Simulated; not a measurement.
# FeHo6Bi2, BLYP: a self-consistent calculation at fixed positions

Program: an electronic-structure code (development build), plane waves with its own PAW datasets. The cell is a slab in vacuum. It was generated, and needn't be a real material.

## Input

Lengths are in Å, energies in eV and positions fractional. Keys for the starting density, mixing and convergence are left out.

```yaml
crystal:
  lattice:
    - [4.172835, 0.0, 0.0]
    - [-0.401419, -8.222605, 0.0]
    - [0.0, 0.0, 16.371232]
  atoms:
    - { symbol: Fe, position: [0.543902, 0.944051, 0.06033] }
    - { symbol: Ho, position: [0.023037, 0.71512, 0.051329] }
    - { symbol: Ho, position: [0.129971, 0.55658, 0.378537] }
    - { symbol: Ho, position: [0.044066, 0.038681, 0.164905] }
    - { symbol: Ho, position: [0.481589, 0.324802, 0.053566] }
    - { symbol: Ho, position: [0.526956, 0.734678, 0.219688] }
    - { symbol: Ho, position: [0.562041, 0.246157, 0.313346] }
    - { symbol: Bi, position: [0.075044, 0.952289, 0.337879] }
    - { symbol: Bi, position: [0.043381, 0.43122, 0.189446] }
kpoints:
  mp_grid: { grid: [4, 3, 1], shift: [0.0, 0.5, 0.0] }
magnetization:
  spin_polarized: false
scf:
  occupations: { method: fermi_dirac }
  lower_state_search: "off"
hamiltonian:
  pseudopotentials: { kind: paw }
  xc: blyp
basis:
  ecutwfc: 420
```

## Result

- Free energy: -97375.4171 eV per cell, -10819.4908 eV per atom (its zero depends on the PAW datasets)
- Energy extrapolated to zero smearing: -97373.3614 eV per cell
- Valence electrons: 172
- k-points at the start of the run: 7
- Spin: not polarised

Electrons near each atom are the smooth valence density's integral over a sphere (radii in Å: Fe 1.40, Ho 1.40, Bi 1.40). The spheres may overlap, only waves up to 11 Å⁻¹ are summed, and the values aren't ionic charges.

| Atom | Electrons |
|---|---|
| Fe 1 | 15.48 |
| Ho 2 | 19.01 |
| Ho 3 | 18.94 |
| Ho 4 | 19.11 |
| Ho 5 | 18.95 |
| Ho 6 | 19.01 |
| Ho 7 | 18.98 |
| Bi 8 | 13.04 |
| Bi 9 | 13.14 |

Long-wave Fourier components of the smooth valence density, as its integral over the cell times exp(-iG·r), in electrons:

| h k l | d, Å | Re | Im |
|---|---|---|---|
| 0 0 1 | 16.371 | 43.0 | -116 |
| 0 1 0 | 8.223 | 1.44 | 7.28 |
| 0 0 2 | 8.186 | -14.5 | -22.7 |
| 0 1 1 | 7.348 | 13.9 | 3.32 |
| 0 1 -1 | 7.348 | 9.61 | 9.16 |
| 0 1 2 | 5.801 | 2.12 | -9.47 |
| 0 1 -2 | 5.801 | -11.3 | 20.6 |
| 0 0 3 | 5.457 | 27.5 | -31.5 |
| 0 1 3 | 4.547 | -2.76 | -3.21 |
| 0 1 -3 | 4.547 | -10.4 | -8.66 |
| 1 0 0 | 4.168 | 2.37 | -15.6 |
| 0 2 0 | 4.111 | -3.75 | 6.88 |
| 0 0 4 | 4.093 | -10.6 | -32.7 |
| 1 0 1 | 4.039 | -20.4 | 1.29 |

This state isn't known to be the ground state.
